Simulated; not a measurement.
# Fe2Tl2, r2SCAN: a self-consistent calculation at fixed positions

Program: an electronic-structure code (development build), plane waves with its own PAW datasets. The cell is a known structure type with other elements put in, at an estimated volume. It was generated, and needn't be a real material.

## Input

Lengths are in Å, energies in eV and positions fractional. Keys for the starting density, mixing and convergence are left out.

```yaml
crystal:
  lattice:
    - [4.457345, 0.0, 0.0]
    - [0.0, 4.457345, 0.0]
    - [0.0, 0.0, 3.809501]
  atoms:
    - { symbol: Fe, position: [0.5, 0.5, 0.0] }
    - { symbol: Tl, position: [0.0, 0.5, 0.5] }
    - { symbol: Tl, position: [0.5, 0.0, 0.5] }
    - { symbol: Fe, position: [0.0, 0.0, 0.0] }
kpoints:
  mp_grid: { grid: [4, 4, 5], shift: [0.0, 0.0, 0.5] }
magnetization:
  spin_polarized: false
scf:
  occupations: { method: fermi_dirac }
  lower_state_search: "off"
hamiltonian:
  pseudopotentials: { kind: paw }
  xc: r2scan
basis:
  ecutwfc: 500
```

## Result

- Free energy: -31883.1968 eV per cell, -7970.7992 eV per atom (its zero depends on the PAW datasets)
- Energy extrapolated to zero smearing: -31883.0193 eV per cell
- Valence electrons: 58
- k-points at the start of the run: 18
- Spin: not polarised

Electrons near each atom are the smooth valence density's integral over a sphere (radii in Å: Fe 1.40, Tl 1.40). The spheres may overlap, only waves up to 11 Å⁻¹ are summed, and the values aren't ionic charges.

| Atom | Electrons |
|---|---|
| Fe 1 | 15.26 |
| Tl 2 | 11.36 |
| Tl 3 | 11.36 |
| Fe 4 | 15.26 |

Long-wave Fourier components of the smooth valence density, as its integral over the cell times exp(-iG·r), in electrons:

| h k l | d, Å | Re | Im |
|---|---|---|---|
| 0 0 1 | 3.809 | 8.59 | 0.00 |
| 1 1 0 | 3.152 | 8.93 | 0.00 |
| 1 -1 0 | 3.152 | 8.93 | 0.00 |
| 1 1 1 | 2.428 | 30.4 | 0.00 |
| 1 1 -1 | 2.428 | 30.4 | 0.00 |
| 1 -1 1 | 2.428 | 30.4 | 0.00 |
| 1 -1 -1 | 2.428 | 30.4 | 0.00 |
| 0 2 0 | 2.229 | 27.8 | 0.00 |
| 2 0 0 | 2.229 | 27.8 | 0.00 |
| 0 2 1 | 1.924 | 9.20 | 0.00 |
| 0 2 -1 | 1.924 | 9.20 | 0.00 |
| 2 0 1 | 1.924 | 9.20 | 0.00 |
| 2 0 -1 | 1.924 | 9.20 | 0.00 |
| 0 0 2 | 1.905 | 23.0 | 0.00 |

This state isn't known to be the ground state.
